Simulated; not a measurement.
# Pd2I3Cs4Br8, LDA: a self-consistent calculation at fixed positions

Program: an electronic-structure code (development build), plane waves with its own PAW datasets. The cell is a crystal's, with a point defect. It was generated, and needn't be a real material.

## Input

Lengths are in Å, energies in eV and positions fractional. Keys for the starting density, mixing and convergence are left out.

```yaml
crystal:
  lattice:
    - [-8.696561, -0.059331, 9.345694]
    - [4.371777, -4.377457, 4.722523]
    - [4.382928, 4.340428, 4.677503]
  atoms:
    - { symbol: Pd, position: [0.004212, 0.997943, 0.017031] }
    - { symbol: Pd, position: [0.496749, 0.500199, 0.494416] }
    - { symbol: I, position: [0.674311, 0.674733, 0.680575] }
    - { symbol: I, position: [0.323558, 0.325846, 0.328573] }
    - { symbol: I, position: [0.816993, 0.821997, 0.838122] }
    - { symbol: Cs, position: [0.133824, 0.619482, 0.636309] }
    - { symbol: Cs, position: [0.626497, 0.13146, 0.129669] }
    - { symbol: Cs, position: [0.380849, 0.875095, 0.878793] }
    - { symbol: Cs, position: [0.883343, 0.383317, 0.38098] }
    - { symbol: Br, position: [0.391413, 0.40457, 0.801141] }
    - { symbol: Br, position: [0.897378, 0.903909, 0.30957] }
    - { symbol: Br, position: [0.102644, 0.689704, 0.103572] }
    - { symbol: Br, position: [0.596445, 0.183694, 0.619139] }
    - { symbol: Br, position: [0.09701, 0.098647, 0.697379] }
    - { symbol: Br, position: [0.597689, 0.604618, 0.206196] }
    - { symbol: Br, position: [0.388271, 0.790323, 0.413707] }
    - { symbol: Br, position: [0.900981, 0.303661, 0.910809] }
kpoints:
  mp_grid: { grid: [2, 3, 3], shift: [0.5, 0.5, 0.0] }
magnetization:
  spin_polarized: false
scf:
  occupations: { method: fermi_dirac }
  lower_state_search: "off"
hamiltonian:
  pseudopotentials: { kind: paw }
  xc: lda
basis:
  ecutwfc: 420
```

## Result

- Free energy: -79342.1233 eV per cell, -4667.1837 eV per atom (its zero depends on the PAW datasets)
- Energy extrapolated to zero smearing: -79342.0006 eV per cell
- Valence electrons: 179
- k-points at the start of the run: 9
- Spin: not polarised

Electrons near each atom are the smooth valence density's integral over a sphere (radii in Å: Pd 1.40, I 1.40, Cs 1.40, Br 1.40). The spheres may overlap, only waves up to 11 Å⁻¹ are summed, and the values aren't ionic charges.

| Atom | Electrons |
|---|---|
| Pd 1 | 17.17 |
| Pd 2 | 17.20 |
| I 3 | 15.00 |
| I 4 | 14.96 |
| I 5 | 14.98 |
| Cs 6 | 6.66 |
| Cs 7 | 6.65 |
| Cs 8 | 6.65 |
| Cs 9 | 6.65 |
| Br 10 | 6.01 |
| Br 11 | 6.04 |
| Br 12 | 6.02 |
| Br 13 | 6.00 |
| Br 14 | 6.00 |
| Br 15 | 6.07 |
| Br 16 | 6.04 |
| Br 17 | 6.02 |

Long-wave Fourier components of the smooth valence density, as its integral over the cell times exp(-iG·r), in electrons:

| h k l | d, Å | Re | Im |
|---|---|---|---|
| 1 0 0 | 12.733 | -7.99 | 12.9 |
| 0 1 0 | 7.225 | -8.11 | 14.2 |
| 0 0 1 | 7.190 | -5.92 | 11.8 |
| 1 1 0 | 6.416 | 18.7 | 12.1 |
| 0 1 1 | 6.406 | 19.9 | 11.8 |
| 2 0 0 | 6.367 | 18.3 | 11.3 |
| 1 0 1 | 6.351 | 20.1 | 11.1 |
| 1 0 -1 | 6.175 | 53.6 | 5.21 |
| 1 -1 0 | 6.159 | 53.5 | 2.70 |
| 1 1 1 | 5.894 | 13.6 | -5.62 |
| 1 -1 -1 | 5.566 | -5.52 | -10.8 |
| 2 1 0 | 4.894 | 14.0 | -6.39 |
| 2 0 1 | 4.846 | 13.9 | -7.08 |
| 2 0 -1 | 4.691 | -8.13 | 12.2 |

This state isn't known to be the ground state.
